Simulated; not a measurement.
# In2Co2O5F, PBE: a self-consistent calculation at fixed positions

Program: an electronic-structure code (development build), plane waves with its own PAW datasets. The cell is a crystal's, with a point defect. It was generated, and needn't be a real material.

## Input

Lengths are in Å, energies in eV and positions fractional. Keys for the starting density, mixing and convergence are left out.

```yaml
crystal:
  lattice:
    - [3.163586, 0.026032, -0.061737]
    - [-1.559249, 2.842902, 0.008979]
    - [-0.225925, -0.092496, 12.368719]
  atoms:
    - { symbol: In, position: [0.011302, 0.014755, 0.999444] }
    - { symbol: In, position: [0.02466, 0.046349, 0.49565] }
    - { symbol: Co, position: [0.664181, 0.333085, 0.253707] }
    - { symbol: Co, position: [0.353336, 0.663439, 0.747901] }
    - { symbol: O, position: [0.711196, 0.405021, 0.079762] }
    - { symbol: O, position: [0.317305, 0.713421, 0.588983] }
    - { symbol: F, position: [0.731176, 0.367742, 0.409379] }
    - { symbol: O, position: [0.43822, 0.722371, 0.926848] }
    - { symbol: O, position: [0.033896, 0.055165, 0.254013] }
    - { symbol: O, position: [0.001123, 0.01799, 0.742385] }
kpoints:
  mp_grid: { grid: [6, 6, 2], shift: [0.0, 0.0, 0.0] }
magnetization:
  spin_polarized: false
scf:
  occupations: { method: fermi_dirac }
  lower_state_search: "off"
hamiltonian:
  pseudopotentials: { kind: paw }
  xc: pbe
basis:
  ecutwfc: 420
```

## Result

- Free energy: -25086.9050 eV per cell, -2508.6905 eV per atom (its zero depends on the PAW datasets)
- Energy extrapolated to zero smearing: -25086.7881 eV per cell
- Valence electrons: 97
- k-points at the start of the run: 40
- Spin: not polarised

Electrons near each atom are the smooth valence density's integral over a sphere (radii in Å: In 1.40, Co 1.39, O 0.95, F 0.96). The spheres may overlap, only waves up to 11 Å⁻¹ are summed, and the values aren't ionic charges.

| Atom | Electrons |
|---|---|
| In 1 | 12.29 |
| In 2 | 11.77 |
| Co 3 | 17.61 |
| Co 4 | 17.32 |
| O 5 | 5.71 |
| O 6 | 5.67 |
| F 7 | 6.82 |
| O 8 | 5.80 |
| O 9 | 5.73 |
| O 10 | 5.68 |

Long-wave Fourier components of the smooth valence density, as its integral over the cell times exp(-iG·r), in electrons:

| h k l | d, Å | Re | Im |
|---|---|---|---|
| 0 0 1 | 12.361 | -1.27 | -1.08 |
| 0 0 2 | 6.181 | -8.55 | 1.29 |
| 0 0 3 | 4.120 | 5.45 | -1.51 |
| 0 0 4 | 3.090 | 40.0 | 1.62 |
| 0 1 0 | 2.855 | 1.22 | -2.66 |
| 0 1 -1 | 2.791 | 29.2 | 0.34 |
| 1 0 0 | 2.785 | 1.61 | 2.03 |
| 0 1 1 | 2.773 | -28.7 | 5.48 |
| 1 -1 0 | 2.748 | 2.92 | 1.58 |
| 1 0 -1 | 2.740 | -28.7 | 4.56 |
| 1 -1 -1 | 2.697 | 31.7 | -0.99 |
| 1 0 1 | 2.693 | 23.6 | -1.43 |
| 1 -1 1 | 2.668 | -24.6 | 2.23 |
| 0 1 -2 | 2.607 | 10.2 | 0.65 |

This state isn't known to be the ground state.
